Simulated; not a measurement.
# NbCa2N2, r2SCAN with spin-orbit coupling: a self-consistent calculation at fixed positions

Program: an electronic-structure code (development build), plane waves with its own PAW datasets. The cell is a known structure type with other elements put in, at an estimated volume. It was generated, and needn't be a real material.

## Input

Lengths are in Å, energies in eV and positions fractional. Keys for the starting density, mixing and convergence are left out.

```yaml
crystal:
  lattice:
    - [0.0, 3.661782, 0.0]
    - [3.661782, 0.0, 0.0]
    - [1.830891, 1.830891, -6.467412]
  atoms:
    - { symbol: Nb, position: [0.0, 0.0, 0.0], spin: 1, spin_axis: [0.0, 1.0, 0.0] }
    - { symbol: Ca, position: [0.336, 0.336, 0.328] }
    - { symbol: Ca, position: [0.664, 0.664, 0.672] }
    - { symbol: "N", position: [0.1455, 0.1455, 0.709] }
    - { symbol: "N", position: [0.8545, 0.8545, 0.291] }
kpoints:
  mp_grid: { grid: [5, 5, 3], shift: [0.5, 0.5, 0.5] }
magnetization:
  noncollinear: true
  spin_orbit: true
scf:
  occupations: { method: fermi_dirac, width: 0.0492 }
hamiltonian:
  pseudopotentials: { kind: paw_fr }
  xc: r2scan
basis:
  ecutwfc: 500
```

## Result

- Free energy: -8974.1073 eV per cell, -1794.8215 eV per atom (its zero depends on the PAW datasets)
- Energy extrapolated to zero smearing: -8974.1012 eV per cell
- Valence electrons: 43
- k-points at the start of the run: 38
- Spin: spinor wavefunctions
- Total spin moment of the cell: about (0.0, 0.6, 0.0) μB

Electrons near each atom are the smooth valence density's integral over a sphere (radii in Å: Nb 1.40, Ca 1.40, N 1.02). The spheres may overlap, only waves up to 11 Å⁻¹ are summed, and the values aren't ionic charges. The spin moments are the program's own, under a smooth weight round each atom that overlaps its neighbours', so an atom can show some of a neighbour's spin and they needn't add up to the total.

| Atom | Electrons | Spin moment (x, y, z), μB |
|---|---|---|
| Nb 1 | 11.77 | 0.00, 0.28, 0.00 |
| Ca 2 | 8.54 | 0.00, 0.01, 0.00 |
| Ca 3 | 8.54 | 0.00, 0.01, 0.00 |
| N 4 | 4.96 | 0.00, 0.02, 0.00 |
| N 5 | 4.96 | 0.00, 0.02, 0.00 |

Long-wave Fourier components of the smooth valence density, as its integral over the cell times exp(-iG·r), in electrons:

| h k l | d, Å | Re | Im |
|---|---|---|---|
| 0 0 1 | 6.467 | 0.66 | 0.00 |
| 0 1 0 | 3.523 | 6.11 | 0.00 |
| 0 1 1 | 3.523 | 6.11 | 0.00 |
| 1 0 0 | 3.523 | 6.11 | 0.00 |
| 1 0 1 | 3.523 | 6.11 | 0.00 |
| 0 0 2 | 3.234 | -5.97 | 0.00 |
| 0 1 2 | 2.791 | 10.6 | 0.00 |
| 0 1 -1 | 2.791 | 10.6 | 0.00 |
| 1 0 2 | 2.791 | 10.6 | 0.00 |
| 1 0 -1 | 2.791 | 10.6 | 0.00 |
| 1 1 1 | 2.589 | 21.7 | 0.00 |
| 1 -1 0 | 2.589 | 21.7 | 0.00 |
| 1 1 0 | 2.404 | -0.71 | 0.00 |
| 1 1 2 | 2.404 | -0.71 | 0.00 |

This state isn't known to be the ground state.
